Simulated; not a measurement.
# S2IrF6Na, r2SCAN: a self-consistent calculation at fixed positions

Program: an electronic-structure code (development build), plane waves with its own PAW datasets. The cell is a known structure type with other elements put in, at an estimated volume. It was generated, and needn't be a real material.

## Input

Lengths are in Å, energies in eV and positions fractional. Keys for the starting density, mixing and convergence are left out.

```yaml
crystal:
  lattice:
    - [0.0, 3.932977, 3.932977]
    - [3.932977, 0.0, 3.932977]
    - [3.932977, 3.932977, 0.0]
  atoms:
    - { symbol: S, position: [0.25, 0.25, 0.25] }
    - { symbol: S, position: [0.75, 0.75, 0.75] }
    - { symbol: Ir, position: [0.0, 0.0, 0.0] }
    - { symbol: F, position: [0.7769, 0.2231, 0.2231] }
    - { symbol: F, position: [0.2231, 0.7769, 0.2231] }
    - { symbol: F, position: [0.2231, 0.7769, 0.7769] }
    - { symbol: F, position: [0.7769, 0.2231, 0.7769] }
    - { symbol: F, position: [0.2231, 0.2231, 0.7769] }
    - { symbol: F, position: [0.7769, 0.7769, 0.2231] }
    - { symbol: Na, position: [0.5, 0.5, 0.5] }
kpoints:
  mp_grid: { grid: [4, 4, 4], shift: [0.0, 0.0, 0.0] }
magnetization:
  spin_polarized: false
scf:
  occupations: { method: gaussian, width: 0.0707 }
  lower_state_search: "off"
hamiltonian:
  pseudopotentials: { kind: paw }
  xc: r2scan
basis:
  ecutwfc: 500
```

## Result

- Free energy: -20096.2885 eV per cell, -2009.6288 eV per atom (its zero depends on the PAW datasets)
- Energy extrapolated to zero smearing: -20096.2758 eV per cell
- Valence electrons: 80
- k-points at the start of the run: 8
- Spin: not polarised

Electrons near each atom are the smooth valence density's integral over a sphere (radii in Å: S 1.32, Ir 1.40, F 0.96, Na 1.40). The spheres may overlap, only waves up to 11 Å⁻¹ are summed, and the values aren't ionic charges.

| Atom | Electrons |
|---|---|
| S 1 | 4.85 |
| S 2 | 4.85 |
| Ir 3 | 18.97 |
| F 4 | 6.86 |
| F 5 | 6.86 |
| F 6 | 6.86 |
| F 7 | 6.86 |
| F 8 | 6.86 |
| F 9 | 6.86 |
| Na 10 | 8.59 |

Long-wave Fourier components of the smooth valence density, as its integral over the cell times exp(-iG·r), in electrons:

| h k l | d, Å | Re | Im |
|---|---|---|---|
| 0 0 1 | 4.541 | 11.5 | 0.00 |
| 0 1 0 | 4.541 | 11.5 | 0.00 |
| 1 0 0 | 4.541 | 11.5 | 0.00 |
| 1 1 1 | 4.541 | 11.5 | 0.00 |
| 0 1 1 | 3.933 | 24.6 | 0.00 |
| 1 0 1 | 3.933 | 24.6 | 0.00 |
| 1 1 0 | 3.933 | 24.6 | 0.00 |
| 0 1 -1 | 2.781 | 10.6 | 0.00 |
| 1 0 -1 | 2.781 | 10.6 | 0.00 |
| 1 1 2 | 2.781 | 10.6 | 0.00 |
| 1 2 1 | 2.781 | 10.6 | 0.00 |
| 1 -1 0 | 2.781 | 10.6 | 0.00 |
| 2 1 1 | 2.781 | 10.6 | 0.00 |
| 0 1 2 | 2.372 | 0.17 | 0.00 |

This state isn't known to be the ground state.
